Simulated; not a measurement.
# Cd2H8, PBE: a self-consistent calculation at fixed positions

Program: an electronic-structure code (development build), plane waves with its own PAW datasets. The cell is a known structure type with other elements put in, at an estimated volume. It was generated, and needn't be a real material.

## Input

Lengths are in Å, energies in eV and positions fractional. Keys for the starting density, mixing and convergence are left out.

```yaml
crystal:
  lattice:
    - [4.277777, 0.0, 0.0]
    - [0.0, 4.212839, 0.0]
    - [1.023022, 0.0, 6.133058]
  atoms:
    - { symbol: Cd, position: [0.0, 0.0, 0.0] }
    - { symbol: Cd, position: [0.0, 0.5, 0.5] }
    - { symbol: H, position: [0.259, 0.295, 0.75] }
    - { symbol: H, position: [0.741, 0.795, 0.75] }
    - { symbol: H, position: [0.741, 0.705, 0.25] }
    - { symbol: H, position: [0.259, 0.205, 0.25] }
    - { symbol: H, position: [0.398, 0.897, 0.403] }
    - { symbol: H, position: [0.602, 0.397, 0.097] }
    - { symbol: H, position: [0.602, 0.103, 0.597] }
    - { symbol: H, position: [0.398, 0.603, 0.903] }
kpoints:
  mp_grid: { grid: [4, 4, 3], shift: [0.5, 0.0, 0.5] }
magnetization:
  spin_polarized: false
scf:
  occupations: { method: methfessel_paxton, width: 0.0255 }
  lower_state_search: "off"
hamiltonian:
  pseudopotentials: { kind: paw }
  xc: pbe
basis:
  ecutwfc: 420
```

## Result

- Free energy: -16626.8785 eV per cell, -1662.6878 eV per atom (its zero depends on the PAW datasets)
- Energy extrapolated to zero smearing: -16626.8784 eV per cell
- Valence electrons: 48
- k-points at the start of the run: 18
- Spin: not polarised

Electrons near each atom are the smooth valence density's integral over a sphere (radii in Å: Cd 1.40, H 0.66). The spheres may overlap, only waves up to 11 Å⁻¹ are summed, and the values aren't ionic charges.

| Atom | Electrons |
|---|---|
| Cd 1 | 18.53 |
| Cd 2 | 18.53 |
| H 3 | 0.53 |
| H 4 | 0.53 |
| H 5 | 0.53 |
| H 6 | 0.53 |
| H 7 | 0.48 |
| H 8 | 0.48 |
| H 9 | 0.48 |
| H 10 | 0.48 |

Long-wave Fourier components of the smooth valence density, as its integral over the cell times exp(-iG·r), in electrons:

| h k l | d, Å | Re | Im |
|---|---|---|---|
| 1 0 0 | 4.220 | 29.3 | 0.00 |
| 0 1 1 | 3.473 | 27.4 | 0.00 |
| 0 1 -1 | 3.473 | 27.4 | 0.00 |
| 0 0 2 | 3.067 | 25.4 | 0.00 |
| 1 1 0 | 2.981 | -1.61 | 0.00 |
| 1 -1 0 | 2.981 | 1.61 | 0.00 |
| 1 1 1 | 2.813 | 25.6 | 0.00 |
| 1 -1 1 | 2.813 | 25.6 | 0.00 |
| 1 0 2 | 2.701 | 25.6 | 0.00 |
| 1 1 -1 | 2.567 | 26.2 | 0.00 |
| 1 -1 -1 | 2.567 | 26.2 | 0.00 |
| 0 1 2 | 2.479 | -1.11 | 0.00 |
| 0 1 -2 | 2.479 | 1.11 | 0.00 |
| 1 0 -2 | 2.307 | 20.2 | 0.00 |

This state isn't known to be the ground state.
